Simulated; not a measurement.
# S2LuRb, RPBE: a self-consistent calculation at fixed positions

Program: an electronic-structure code (development build), plane waves with its own PAW datasets. The cell is a known structure type with other elements put in, at an estimated volume. It was generated, and needn't be a real material.

## Input

Lengths are in Å, energies in eV and positions fractional. Keys for the starting density, mixing and convergence are left out.

```yaml
crystal:
  lattice:
    - [4.037099, 0.0, 0.0]
    - [-2.018549, 3.496235, 0.0]
    - [0.0, -2.33082, 7.695389]
  atoms:
    - { symbol: S, position: [0.23179, 0.46358, 0.69537] }
    - { symbol: S, position: [0.76821, 0.53642, 0.30463] }
    - { symbol: Lu, position: [0.5, 0.0, 0.5] }
    - { symbol: Rb, position: [0.0, 0.0, 0.0] }
kpoints:
  mp_grid: { grid: [5, 5, 3], shift: [0.0, 0.5, 0.0] }
magnetization:
  spin_polarized: false
scf:
  occupations: { method: gaussian, width: 0.1468 }
  lower_state_search: "off"
hamiltonian:
  pseudopotentials: { kind: paw }
  xc: rpbe
basis:
  ecutwfc: 420
```

## Result

- Free energy: -19837.0702 eV per cell, -4959.2676 eV per atom (its zero depends on the PAW datasets)
- Energy extrapolated to zero smearing: -19837.0702 eV per cell
- Valence electrons: 46
- k-points at the start of the run: 24
- Spin: not polarised

Electrons near each atom are the smooth valence density's integral over a sphere (radii in Å: S 1.32, Lu 1.40, Rb 1.40). The spheres may overlap, only waves up to 11 Å⁻¹ are summed, and the values aren't ionic charges.

| Atom | Electrons |
|---|---|
| S 1 | 5.39 |
| S 2 | 5.39 |
| Lu 3 | 22.73 |
| Rb 4 | 7.50 |

Long-wave Fourier components of the smooth valence density, as its integral over the cell times exp(-iG·r), in electrons:

| h k l | d, Å | Re | Im |
|---|---|---|---|
| 0 0 1 | 7.695 | -19.1 | 0.00 |
| 0 0 2 | 3.848 | 18.8 | 0.00 |
| 1 0 0 | 3.457 | -12.7 | 0.00 |
| 1 -1 0 | 3.457 | -12.7 | 0.00 |
| 0 1 -1 | 3.457 | -12.7 | 0.00 |
| 1 0 -1 | 3.346 | 16.7 | 0.00 |
| 1 -1 1 | 3.346 | 16.7 | 0.00 |
| 0 1 0 | 3.346 | 16.7 | 0.00 |
| 0 1 -2 | 2.990 | 26.1 | 0.00 |
| 1 0 1 | 2.990 | 26.1 | 0.00 |
| 1 -1 -1 | 2.990 | 26.1 | 0.00 |
| 1 0 -2 | 2.787 | -10.1 | 0.00 |
| 0 1 1 | 2.787 | -10.1 | 0.00 |
| 1 -1 2 | 2.787 | -10.1 | 0.00 |

This state isn't known to be the ground state.
